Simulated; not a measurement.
# Zr4Ru8, a composed functional: a self-consistent calculation at fixed positions

Program: an electronic-structure code (development build), plane waves with its own PAW datasets. The cell is strained, with displaced atoms. It was generated, and needn't be a real material.

## Input

Lengths are in Å, energies in eV and positions fractional. Keys for the starting density, mixing and convergence are left out.

```yaml
crystal:
  lattice:
    - [5.142568, 0.113365, -0.022274]
    - [-2.473106, 4.326721, 0.08859]
    - [-0.036866, 0.148027, 8.158487]
  atoms:
    - { symbol: Zr, position: [0.316834, 0.673694, 0.065346] }
    - { symbol: Zr, position: [0.671896, 0.318264, 0.574252] }
    - { symbol: Zr, position: [0.330234, 0.688894, 0.447352] }
    - { symbol: Zr, position: [0.677345, 0.361161, 0.932867] }
    - { symbol: Ru, position: [0.821864, 0.676751, 0.241633] }
    - { symbol: Ru, position: [0.163858, 0.815394, 0.751364] }
    - { symbol: Ru, position: [0.344192, 0.166206, 0.248741] }
    - { symbol: Ru, position: [0.168658, 0.33966, 0.761745] }
    - { symbol: Ru, position: [0.842636, 0.172961, 0.239468] }
    - { symbol: Ru, position: [0.671016, 0.843303, 0.752248] }
    - { symbol: Ru, position: [0.008319, 0.99666, 0.012709] }
    - { symbol: Ru, position: [0.00193, 0.979475, 0.497977] }
kpoints:
  mp_grid: { grid: [4, 4, 3], shift: [0.5, 0.0, 0.0] }
magnetization:
  spin_polarized: false
scf:
  occupations: { method: fermi_dirac }
  lower_state_search: "off"
hamiltonian:
  pseudopotentials: { kind: paw }
  xc: { exchange: pbe, correlation: vwn5 }
basis:
  ecutwfc: 420
```

## Result

- Free energy: -64340.9996 eV per cell, -5361.7500 eV per atom (its zero depends on the PAW datasets)
- Energy extrapolated to zero smearing: -64340.7958 eV per cell
- Valence electrons: 176
- k-points at the start of the run: 24
- Spin: not polarised

Electrons near each atom are the smooth valence density's integral over a sphere (radii in Å: Zr 1.40, Ru 1.40). The spheres may overlap, only waves up to 11 Å⁻¹ are summed, and the values aren't ionic charges.

| Atom | Electrons |
|---|---|
| Zr 1 | 10.26 |
| Zr 2 | 10.21 |
| Zr 3 | 10.21 |
| Zr 4 | 10.27 |
| Ru 5 | 15.78 |
| Ru 6 | 15.74 |
| Ru 7 | 15.64 |
| Ru 8 | 15.65 |
| Ru 9 | 15.70 |
| Ru 10 | 15.63 |
| Ru 11 | 15.86 |
| Ru 12 | 15.60 |

Long-wave Fourier components of the smooth valence density, as its integral over the cell times exp(-iG·r), in electrons:

| h k l | d, Å | Re | Im |
|---|---|---|---|
| 0 0 1 | 8.154 | 3.16 | 0.10 |
| 1 0 0 | 4.521 | 22.1 | -0.20 |
| 0 1 0 | 4.378 | 20.8 | 3.68 |
| 1 -1 0 | 4.348 | 17.5 | -2.29 |
| 0 0 2 | 4.077 | -26.4 | -3.74 |
| 1 0 1 | 3.970 | 11.5 | -0.35 |
| 1 0 -1 | 3.938 | -7.87 | 0.61 |
| 0 1 1 | 3.917 | -12.5 | -5.06 |
| 1 -1 -1 | 3.879 | 12.9 | 3.98 |
| 0 1 -1 | 3.800 | 7.67 | 1.79 |
| 1 -1 1 | 3.795 | -8.76 | -2.63 |
| 1 0 2 | 3.043 | 5.29 | -3.76 |
| 0 1 2 | 3.039 | 2.45 | 0.28 |
| 1 -1 -2 | 3.014 | 1.40 | -3.79 |

This state isn't known to be the ground state.
